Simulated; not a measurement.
# CoNbSn, a composed functional: a self-consistent calculation at fixed positions

Program: an electronic-structure code (development build), plane waves with its own PAW datasets. The cell is strained, with displaced atoms. It was generated, and needn't be a real material.

## Input

Lengths are in Å, energies in eV and positions fractional. Keys for the starting density, mixing and convergence are left out.

```yaml
crystal:
  lattice:
    - [-0.00101, 2.958631, 2.956276]
    - [2.940509, 0.006114, 2.949151]
    - [2.94103, 2.952028, 0.005594]
  atoms:
    - { symbol: Co, position: [0.456187, 0.53696, 0.48284] }
    - { symbol: Nb, position: [0.2099, 0.244314, 0.309344] }
    - { symbol: Sn, position: [0.025426, 0.953022, 0.027121] }
kpoints:
  mp_grid: { grid: [5, 5, 5], shift: [0.5, 0.5, 0.0] }
magnetization:
  spin_polarized: false
scf:
  occupations: { method: fermi_dirac, width: 0.0616 }
  lower_state_search: "off"
hamiltonian:
  pseudopotentials: { kind: paw }
  xc: { exchange: { slater: 0.79, pbe: 0.21 }, correlation: pbe }
basis:
  ecutwfc: 420
```

## Result

- Free energy: -15345.5899 eV per cell, -5115.1966 eV per atom (its zero depends on the PAW datasets)
- Energy extrapolated to zero smearing: -15345.5808 eV per cell
- Valence electrons: 44
- k-points at the start of the run: 63
- Spin: not polarised

Electrons near each atom are the smooth valence density's integral over a sphere (radii in Å: Co 1.39, Nb 1.40, Sn 1.40). The spheres may overlap, only waves up to 11 Å⁻¹ are summed, and the values aren't ionic charges.

| Atom | Electrons |
|---|---|
| Co 1 | 16.92 |
| Nb 2 | 11.91 |
| Sn 3 | 12.83 |

Long-wave Fourier components of the smooth valence density, as the integral over the cell of the density times exp(-iG·r), in electrons:

| h k l | d, Å | Re | Im |
|---|---|---|---|
| 1 0 0 | 3.409 | -2.02 | -12.5 |
| 1 1 1 | 3.408 | -3.54 | 5.32 |
| 0 0 1 | 3.399 | -7.25 | -10.1 |
| 0 1 0 | 3.399 | -4.13 | -1.95 |
| 1 0 1 | 2.952 | 12.5 | 2.91 |
| 1 1 0 | 2.950 | 14.0 | -0.30 |
| 0 1 1 | 2.941 | 14.0 | 1.69 |
| 2 1 1 | 2.091 | 18.4 | 3.69 |
| 1 -1 0 | 2.084 | 17.4 | 3.23 |
| 1 1 2 | 2.083 | 18.5 | -0.35 |
| 1 0 -1 | 2.083 | 18.5 | 4.06 |
| 1 2 1 | 2.082 | 19.0 | 0.41 |
| 0 1 -1 | 2.082 | 17.8 | 0.72 |
| 2 0 1 | 1.782 | -3.18 | -4.46 |

This state isn't known to be the ground state. Spin polarisation was switched off, and a magnetic state may lie much lower.
